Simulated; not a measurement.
# Br8Sn4, PBE: a self-consistent calculation at fixed positions

Program: an electronic-structure code (development build), plane waves with its own PAW datasets. The cell is a known structure type with other elements put in, then strained and with its atoms displaced. It was generated, and needn't be a real material.

## Input

Lengths are in Å, energies in eV and positions fractional. Keys for the starting density, mixing and convergence are left out.

```yaml
crystal:
  lattice:
    - [8.076352, -0.002621, -0.002442]
    - [-0.003097, 9.526754, 0.004237]
    - [-0.001388, 0.002039, 4.588467]
  atoms:
    - { symbol: Br, position: [0.964757, 0.867999, 0.247414] }
    - { symbol: Br, position: [0.951679, 0.142085, 0.849878] }
    - { symbol: Br, position: [0.479721, 0.662476, 0.305932] }
    - { symbol: Br, position: [0.498566, 0.346199, 0.755103] }
    - { symbol: Br, position: [0.59589, 0.072078, 0.296457] }
    - { symbol: Br, position: [0.376628, 0.925564, 0.658368] }
    - { symbol: Br, position: [0.13715, 0.417636, 0.214675] }
    - { symbol: Br, position: [0.822804, 0.590744, 0.724138] }
    - { symbol: Sn, position: [0.238618, 0.062122, 0.292706] }
    - { symbol: Sn, position: [0.746953, 0.921112, 0.809301] }
    - { symbol: Sn, position: [0.708912, 0.440547, 0.272309] }
    - { symbol: Sn, position: [0.277026, 0.58996, 0.746212] }
kpoints:
  mp_grid: { grid: [3, 2, 4], shift: [0.5, 0.5, 0.5] }
magnetization:
  spin_polarized: false
scf:
  occupations: { method: fermi_dirac }
  lower_state_search: "off"
hamiltonian:
  pseudopotentials: { kind: paw }
  xc: pbe
basis:
  ecutwfc: 420
```

## Result

- Free energy: -46368.4974 eV per cell, -3864.0415 eV per atom (its zero depends on the PAW datasets)
- Energy extrapolated to zero smearing: -46368.4974 eV per cell
- Valence electrons: 112
- k-points at the start of the run: 12
- Spin: not polarised

Electrons near each atom are the smooth valence density's integral over a sphere (radii in Å: Br 1.40, Sn 1.40). The spheres may overlap, only waves up to 11 Å⁻¹ are summed, and the values aren't ionic charges.

| Atom | Electrons |
|---|---|
| Br 1 | 6.12 |
| Br 2 | 6.08 |
| Br 3 | 6.13 |
| Br 4 | 6.06 |
| Br 5 | 6.13 |
| Br 6 | 6.26 |
| Br 7 | 6.03 |
| Br 8 | 6.11 |
| Sn 9 | 12.10 |
| Sn 10 | 12.05 |
| Sn 11 | 11.99 |
| Sn 12 | 11.96 |

Long-wave Fourier components of the smooth valence density, as its integral over the cell times exp(-iG·r), in electrons:

| h k l | d, Å | Re | Im |
|---|---|---|---|
| 0 1 0 | 9.527 | 2.24 | 3.65 |
| 1 0 0 | 8.076 | -7.71 | 2.26 |
| 1 -1 0 | 6.162 | 5.68 | 0.79 |
| 1 1 0 | 6.159 | 4.80 | -1.04 |
| 0 2 0 | 4.763 | 31.1 | -0.83 |
| 0 0 1 | 4.588 | -2.93 | -1.40 |
| 0 1 1 | 4.135 | -10.9 | -3.12 |
| 0 1 -1 | 4.133 | 13.2 | -0.25 |
| 1 -2 0 | 4.104 | 18.4 | 0.81 |
| 1 2 0 | 4.102 | -21.9 | 0.84 |
| 2 0 0 | 4.038 | -23.4 | 1.45 |
| 1 0 -1 | 3.991 | 9.17 | 6.81 |
| 1 0 1 | 3.989 | 4.59 | 4.36 |
| 2 -1 0 | 3.719 | 13.3 | 7.26 |

This state isn't known to be the ground state.
